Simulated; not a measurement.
# Cr2O4H2, r2SCAN with spin-orbit coupling: a self-consistent calculation at fixed positions

Program: an electronic-structure code (development build), plane waves with its own PAW datasets. The cell matches entry 9015340 of the Crystallography Open Database, at 1.007 times its volume per atom.

## Input

Lengths are in Å, energies in eV and positions fractional. Keys for the starting density, mixing and convergence are left out.

```yaml
crystal:
  lattice:
    - [4.873519, 0.0, 0.0]
    - [0.0, 4.307115, 0.0]
    - [0.0, 0.0, 2.963522]
  atoms:
    - { symbol: Cr, position: [0.0, 0.256, 0.0], spin: 3, spin_axis: [1.0, 0.0, 0.0] }
    - { symbol: Cr, position: [0.5, 0.744, 0.5], spin: 3, spin_axis: [1.0, 0.0, 0.0] }
    - { symbol: O, position: [0.364, 0.469, 0.0] }
    - { symbol: O, position: [0.864, 0.531, 0.5] }
    - { symbol: O, position: [0.667, 0.003, 0.0] }
    - { symbol: O, position: [0.167, 0.997, 0.5] }
    - { symbol: H, position: [0.5275, 0.211, 0.0] }
    - { symbol: H, position: [0.0275, 0.789, 0.5] }
kpoints:
  mp_grid: { grid: [4, 4, 6], shift: [0.5, 0.0, 0.5] }
magnetization:
  noncollinear: true
  spin_orbit: true
scf:
  occupations: { method: fermi_dirac }
hamiltonian:
  pseudopotentials: { kind: paw_fr }
  xc: r2scan
basis:
  ecutwfc: 500
```

## Result

- Free energy: -9074.2599 eV per cell, -1134.2825 eV per atom (its zero depends on the PAW datasets)
- Energy extrapolated to zero smearing: -9074.2599 eV per cell
- Valence electrons: 54
- k-points at the start of the run: 24
- Spin: spinor wavefunctions
- Total spin moment of the cell: about (6.0, 0.0, 0.0) μB

Electrons near each atom are the smooth valence density's integral over a sphere (radii in Å: Cr 1.40, O 0.95, H 0.66). The spheres may overlap, only waves up to 11 Å⁻¹ are summed, and the values aren't ionic charges. The spin moments are the program's own, under a smooth weight round each atom that overlaps its neighbours', so an atom can show some of a neighbour's spin and they needn't add up to the total.

| Atom | Electrons | Spin moment (x, y, z), μB |
|---|---|---|
| Cr 1 | 13.93 | 2.65, 0.00, 0.00 |
| Cr 2 | 13.93 | 2.65, 0.00, 0.00 |
| O 3 | 5.80 | 0.35, 0.00, 0.00 |
| O 4 | 5.80 | 0.35, 0.00, 0.00 |
| O 5 | 5.89 | 0.37, 0.00, 0.00 |
| O 6 | 5.89 | 0.37, 0.00, 0.00 |
| H 7 | 0.83 | 0.11, 0.00, 0.00 |
| H 8 | 0.83 | 0.11, 0.00, 0.00 |

Long-wave Fourier components of the smooth valence density, as the integral over the cell of the density times exp(-iG·r), in electrons:

| h k l | d, Å | Re | Im |
|---|---|---|---|
| 0 1 0 | 4.307 | -0.37 | 0.00 |
| 1 1 0 | 3.227 | -1.03 | -17.0 |
| 1 -1 0 | 3.227 | 1.03 | 17.0 |
| 1 0 1 | 2.532 | 6.44 | 1.04 |
| 1 0 -1 | 2.532 | 6.44 | 1.04 |
| 0 1 1 | 2.441 | 0.00 | -18.4 |
| 0 1 -1 | 2.441 | 0.00 | -18.4 |
| 2 0 0 | 2.437 | 11.8 | 0.68 |
| 1 1 1 | 2.183 | 0.27 | 11.0 |
| 1 1 -1 | 2.183 | 0.27 | 11.0 |
| 1 -1 1 | 2.183 | 0.27 | 11.0 |
| 1 -1 -1 | 2.183 | 0.27 | 11.0 |
| 0 2 0 | 2.154 | -1.95 | 0.00 |
| 2 1 0 | 2.121 | -2.82 | -12.2 |

This state isn't known to be the ground state.
